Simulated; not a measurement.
# Se2Cu3Cl2O6, a composed functional: a self-consistent calculation at fixed positions

Program: an electronic-structure code (development build), plane waves with its own PAW datasets. The cell is a slab in vacuum. It was generated, and needn't be a real material.

## Input

Lengths are in Å, energies in eV and positions fractional. Keys for the starting density, mixing and convergence are left out.

```yaml
crystal:
  lattice:
    - [5.467375, 0.0, 0.0]
    - [2.151979, 7.269041, 0.0]
    - [0.0, 0.0, 13.393624]
  atoms:
    - { symbol: Se, position: [0.945792, 0.784292, 0.127887] }
    - { symbol: Se, position: [0.355673, 0.381362, 0.272724] }
    - { symbol: Cu, position: [0.115181, 0.065359, 0.186687], spin: 1.0 }
    - { symbol: Cu, position: [0.709035, 0.955822, 0.342075], spin: 1.0 }
    - { symbol: Cu, position: [0.638501, 0.164448, 0.025995], spin: -1.0 }
    - { symbol: Cl, position: [0.544604, 0.739281, 0.304145] }
    - { symbol: Cl, position: [0.807347, 0.416977, 0.07538] }
    - { symbol: O, position: [0.170711, 0.919955, 0.083328] }
    - { symbol: O, position: [0.41272, 0.201287, 0.154424] }
    - { symbol: O, position: [0.124965, 0.24279, 0.287613] }
    - { symbol: O, position: [0.918475, 0.927299, 0.234896] }
    - { symbol: O, position: [0.579511, 0.251317, 0.318612] }
    - { symbol: O, position: [0.660132, 0.907766, 0.059073] }
kpoints:
  mp_grid: { grid: [4, 3, 1], shift: [0.0, 0.0, 0.0] }
magnetization:
  spin_polarized: true
scf:
  occupations: { method: gaussian, width: 0.1641 }
hamiltonian:
  pseudopotentials: { kind: paw }
  xc:
    exchange: { pbe: { weight: 1.0, kappa: 0.879, mu: 0.2344 } }
    correlation: { pbe: 1.0 }
basis:
  ecutwfc: 420
```

## Result

- Free energy: -36419.9009 eV per cell, -2801.5308 eV per atom (its zero depends on the PAW datasets)
- Energy extrapolated to zero smearing: -36419.8872 eV per cell
- Valence electrons: 139
- k-points at the start of the run: 7
- Spin: collinear
- Total spin moment of the cell: about -1.0 μB

Electrons near each atom are the smooth valence density's integral over a sphere (radii in Å: Se 1.40, Cu 1.40, Cl 1.28, O 0.95). The spheres may overlap, only waves up to 11 Å⁻¹ are summed, and the values aren't ionic charges. The spin moments are the program's own, from other spheres that don't overlap.

| Atom | Electrons | Spin moment, μB |
|---|---|---|
| Se 1 | 15.68 | 0.00 |
| Se 2 | 16.69 | 0.00 |
| Cu 3 | 19.48 | 0.06 |
| Cu 4 | 18.71 | -0.21 |
| Cu 5 | 18.23 | -0.30 |
| Cl 6 | 6.23 | -0.04 |
| Cl 7 | 6.15 | -0.03 |
| O 8 | 5.61 | -0.01 |
| O 9 | 5.47 | -0.16 |
| O 10 | 5.59 | -0.07 |
| O 11 | 5.80 | -0.05 |
| O 12 | 6.04 | 0.00 |
| O 13 | 5.57 | -0.04 |

Long-wave Fourier components of the smooth valence density, as its integral over the cell times exp(-iG·r), in electrons:

| h k l | d, Å | Re | Im |
|---|---|---|---|
| 0 0 1 | 13.394 | 38.6 | -99.0 |
| 0 1 0 | 7.269 | 46.1 | -18.6 |
| 0 0 2 | 6.697 | -27.6 | -21.8 |
| 0 1 1 | 6.389 | 4.68 | -38.3 |
| 0 1 -1 | 6.389 | 25.4 | 22.7 |
| 1 0 0 | 5.242 | -2.79 | 17.4 |
| 1 1 0 | 4.974 | -1.50 | 38.4 |
| 0 1 2 | 4.925 | 0.20 | -7.59 |
| 0 1 -2 | 4.925 | -4.83 | 13.4 |
| 1 0 1 | 4.882 | 8.60 | 3.17 |
| 1 0 -1 | 4.882 | 7.86 | 10.3 |
| 1 1 1 | 4.663 | 32.4 | 10.6 |
| 1 1 -1 | 4.663 | -12.4 | 3.27 |
| 0 0 3 | 4.465 | 20.9 | -4.50 |

This state isn't known to be the ground state.
